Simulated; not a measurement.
# IrRb2Be6, a composed functional: a self-consistent calculation at fixed positions

Program: an electronic-structure code (development build), plane waves with its own PAW datasets. The cell is a known structure type with other elements put in, at an estimated volume. It was generated, and needn't be a real material.

## Input

Lengths are in Å, energies in eV and positions fractional. Keys for the starting density, mixing and convergence are left out.

```yaml
crystal:
  lattice:
    - [6.035562, 0.0, 0.0]
    - [-3.017781, 5.226953, 0.0]
    - [0.0, 0.0, 4.842683]
  atoms:
    - { symbol: Ir, position: [0.0, 0.0, 0.5] }
    - { symbol: Rb, position: [0.6667, 0.3333, 0.19957] }
    - { symbol: Rb, position: [0.3333, 0.6667, 0.80043] }
    - { symbol: Be, position: [0.1497, 0.2995, 0.2862] }
    - { symbol: Be, position: [0.7005, 0.8502, 0.2862] }
    - { symbol: Be, position: [0.1498, 0.8503, 0.2862] }
    - { symbol: Be, position: [0.2995, 0.1497, 0.7138] }
    - { symbol: Be, position: [0.8502, 0.7005, 0.7138] }
    - { symbol: Be, position: [0.8503, 0.1498, 0.7138] }
kpoints:
  mp_grid: { grid: [2, 2, 3], shift: [0, 0, 0] }
magnetization:
  spin_polarized: false
scf:
  occupations: { method: fermi_dirac }
hamiltonian:
  pseudopotentials: { kind: paw }
  xc:
    exchange: pbe
    correlation: pbe
    exx: [{ coeff: 0.262, omega: 0.966 }, { coeff: 0.034 }]
basis:
  ecutwfc: 420
```

## Result

The hybrid ran on the mesh above. Its free energy and density were then corrected to a 4×4×4 mesh, by adding the change that a PBE run showed between the two meshes.

- Free energy: -19019.4552 eV per cell, -2113.2728 eV per atom (its zero depends on the PAW datasets)
- Valence electrons: 47
- k-points at the start of the run: 6
- Spin: not polarised

Electrons near each atom are the smooth valence density's integral over a sphere (radii in Å: Ir 1.40, Rb 1.40, Be 1.31). The spheres may overlap, only waves up to 11 Å⁻¹ are summed, and the values aren't ionic charges.

| Atom | Electrons |
|---|---|
| Ir 1 | 17.35 |
| Rb 2 | 7.61 |
| Rb 3 | 7.61 |
| Be 4 | 2.51 |
| Be 5 | 2.51 |
| Be 6 | 2.51 |
| Be 7 | 2.51 |
| Be 8 | 2.51 |
| Be 9 | 2.51 |

Long-wave Fourier components of the smooth valence density, as its integral over the cell times exp(-iG·r), in electrons:

| h k l | d, Å | Re | Im |
|---|---|---|---|
| 0 1 0 | 5.227 | 9.84 | 0.00 |
| 1 0 0 | 5.227 | 9.84 | 0.00 |
| 1 -1 0 | 5.227 | 9.83 | 0.00 |
| 0 0 1 | 4.843 | -11.6 | 0.00 |
| 0 1 1 | 3.552 | -20.8 | 0.00 |
| 0 1 -1 | 3.552 | -6.29 | 0.00 |
| 1 0 1 | 3.552 | -6.29 | 0.00 |
| 1 0 -1 | 3.552 | -20.8 | 0.00 |
| 1 -1 1 | 3.552 | -20.8 | 0.00 |
| 1 -1 -1 | 3.552 | -6.30 | 0.00 |
| 1 1 0 | 3.018 | 17.8 | 0.00 |
| 2 -1 0 | 3.018 | 17.8 | 0.00 |
| 1 -2 0 | 3.018 | 17.8 | 0.00 |
| 0 2 0 | 2.614 | 4.23 | 0.00 |

This state isn't known to be the ground state.
